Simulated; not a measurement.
# IrRb2F6, a composed functional: a self-consistent calculation at fixed positions

Program: an electronic-structure code (development build), plane waves with its own PAW datasets. The cell matches entry 2216659 of the Crystallography Open Database, at 1.012 times its volume per atom.

## Input

Lengths are in Å, energies in eV and positions fractional. Keys for the starting density, mixing and convergence are left out.

```yaml
crystal:
  lattice:
    - [2.99796, 5.192618, 0.0]
    - [-2.99796, 5.192618, 0.0]
    - [0.0, 0.0, 4.813262]
  atoms:
    - { symbol: Ir, position: [0.0, 0.0, 0.5] }
    - { symbol: Rb, position: [0.6667, 0.6666, 0.20338] }
    - { symbol: Rb, position: [0.3333, 0.3334, 0.79662] }
    - { symbol: F, position: [0.15652, 0.15648, 0.2798] }
    - { symbol: F, position: [0.687, 0.15652, 0.2798] }
    - { symbol: F, position: [0.15648, 0.687, 0.2798] }
    - { symbol: F, position: [0.313, 0.84352, 0.7202] }
    - { symbol: F, position: [0.84352, 0.84348, 0.7202] }
    - { symbol: F, position: [0.84348, 0.313, 0.7202] }
kpoints:
  mp_grid: { grid: [2, 2, 2], shift: [0, 0, 0] }
magnetization:
  spin_polarized: false
scf:
  occupations: { method: fermi_dirac }
hamiltonian:
  pseudopotentials: { kind: paw }
  xc:
    exchange: hjs_pbesol
    correlation: pbesol
    exx: { coeff: 0.312, omega: 0.299 }
basis:
  ecutwfc: 420
```

## Result

The hybrid ran on the mesh above. Its free energy and density were then corrected to a 4×4×4 mesh, by adding the change that a PBEsol run showed between the two meshes.

- Free energy: -23141.6070 eV per cell, -2571.2897 eV per atom (its zero depends on the PAW datasets)
- Valence electrons: 77
- k-points at the start of the run: 6
- Spin: not polarised

Electrons near each atom are the smooth valence density's integral over a sphere (radii in Å: Ir 1.40, Rb 1.40, F 0.96). The spheres may overlap, only waves up to 11 Å⁻¹ are summed, and the values aren't ionic charges.

| Atom | Electrons |
|---|---|
| Ir 1 | 16.52 |
| Rb 2 | 7.44 |
| Rb 3 | 7.44 |
| F 4 | 6.75 |
| F 5 | 6.75 |
| F 6 | 6.75 |
| F 7 | 6.75 |
| F 8 | 6.75 |
| F 9 | 6.75 |

Long-wave Fourier components of the smooth valence density, as its integral over the cell times exp(-iG·r), in electrons:

| h k l | d, Å | Re | Im |
|---|---|---|---|
| 0 1 0 | 5.193 | 16.4 | 0.00 |
| 1 0 0 | 5.193 | 16.4 | 0.00 |
| 1 1 0 | 5.193 | 16.4 | 0.00 |
| 0 0 1 | 4.813 | -16.7 | 0.00 |
| 0 1 1 | 3.530 | -14.4 | 0.00 |
| 0 1 -1 | 3.530 | -13.7 | 0.00 |
| 1 0 1 | 3.530 | -14.4 | 0.00 |
| 1 0 -1 | 3.530 | -13.7 | 0.00 |
| 1 1 1 | 3.530 | -13.7 | 0.00 |
| 1 1 -1 | 3.530 | -14.4 | 0.00 |
| 1 2 0 | 2.998 | 7.34 | -0.01 |
| 1 -1 0 | 2.998 | 7.34 | -0.01 |
| 2 1 0 | 2.998 | 7.34 | 0.01 |
| 0 2 0 | 2.596 | -9.92 | 0.00 |

This state isn't known to be the ground state.
